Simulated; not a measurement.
# Nd4Pb2Zn10, PBE: a self-consistent calculation at fixed positions

Program: an electronic-structure code (development build), plane waves with its own PAW datasets. The cell matches entry 4335669 of the Crystallography Open Database, at 1.004 times its volume per atom.

## Input

Lengths are in Å, energies in eV and positions fractional. Keys for the starting density, mixing and convergence are left out.

```yaml
crystal:
  lattice:
    - [4.465882, 0.0, 0.0]
    - [2.232941, -8.323081, 0.0]
    - [0.0, 0.0, -9.131955]
  atoms:
    - { symbol: Nd, position: [0.79623, 0.40754, 0.75] }
    - { symbol: Nd, position: [0.20377, 0.59246, 0.25] }
    - { symbol: Nd, position: [0.0, 0.0, 0.0] }
    - { symbol: Nd, position: [0.0, 0.0, 0.5] }
    - { symbol: Pb, position: [0.44645, 0.1071, 0.75] }
    - { symbol: Pb, position: [0.55355, 0.8929, 0.25] }
    - { symbol: Zn, position: [0.18524, 0.62952, 0.89111] }
    - { symbol: Zn, position: [0.81476, 0.37048, 0.39111] }
    - { symbol: Zn, position: [0.81476, 0.37048, 0.10889] }
    - { symbol: Zn, position: [0.18524, 0.62952, 0.60889] }
    - { symbol: Zn, position: [0.34238, 0.31524, 0.98427] }
    - { symbol: Zn, position: [0.65762, 0.68476, 0.48427] }
    - { symbol: Zn, position: [0.65762, 0.68476, 0.01573] }
    - { symbol: Zn, position: [0.34238, 0.31524, 0.51573] }
    - { symbol: Zn, position: [0.60771, 0.78458, 0.75] }
    - { symbol: Zn, position: [0.39229, 0.21542, 0.25] }
kpoints:
  mp_grid: { grid: [4, 2, 2], shift: [0.0, 0.5, 0.5] }
magnetization:
  spin_polarized: false
scf:
  occupations: { method: fermi_dirac }
  lower_state_search: "off"
hamiltonian:
  pseudopotentials: { kind: paw }
  xc: pbe
basis:
  ecutwfc: 420
```

## Result

- Free energy: -86326.3273 eV per cell, -5395.3955 eV per atom (its zero depends on the PAW datasets)
- Energy extrapolated to zero smearing: -86325.0221 eV per cell
- Valence electrons: 204
- k-points at the start of the run: 4
- Spin: not polarised

Electrons near each atom are the smooth valence density's integral over a sphere (radii in Å: Nd 1.40, Pb 1.40, Zn 1.40). The spheres may overlap, only waves up to 11 Å⁻¹ are summed, and the values aren't ionic charges.

| Atom | Electrons |
|---|---|
| Nd 1 | 11.56 |
| Nd 2 | 11.56 |
| Nd 3 | 11.46 |
| Nd 4 | 11.46 |
| Pb 5 | 12.27 |
| Pb 6 | 12.27 |
| Zn 7 | 11.35 |
| Zn 8 | 11.35 |
| Zn 9 | 11.35 |
| Zn 10 | 11.35 |
| Zn 11 | 11.38 |
| Zn 12 | 11.38 |
| Zn 13 | 11.38 |
| Zn 14 | 11.38 |
| Zn 15 | 11.25 |
| Zn 16 | 11.25 |

Long-wave Fourier components of the smooth valence density, as its integral over the cell times exp(-iG·r), in electrons:

| h k l | d, Å | Re | Im |
|---|---|---|---|
| 0 1 0 | 8.323 | -20.5 | 0.00 |
| 0 1 1 | 6.151 | -10.0 | 0.00 |
| 0 1 -1 | 6.151 | 10.0 | 0.00 |
| 0 0 2 | 4.566 | 6.68 | 0.00 |
| 1 0 0 | 4.313 | -16.6 | 0.00 |
| 1 1 0 | 4.313 | -16.6 | 0.00 |
| 0 2 0 | 4.162 | -17.1 | 0.00 |
| 0 1 2 | 4.003 | -7.46 | 0.00 |
| 0 1 -2 | 4.003 | -7.46 | 0.00 |
| 1 0 1 | 3.900 | 3.22 | 0.00 |
| 1 0 -1 | 3.900 | -3.22 | 0.00 |
| 1 1 1 | 3.900 | -3.22 | 0.00 |
| 1 1 -1 | 3.900 | 3.22 | 0.00 |
| 0 2 1 | 3.787 | 16.0 | 0.00 |

This state isn't known to be the ground state.
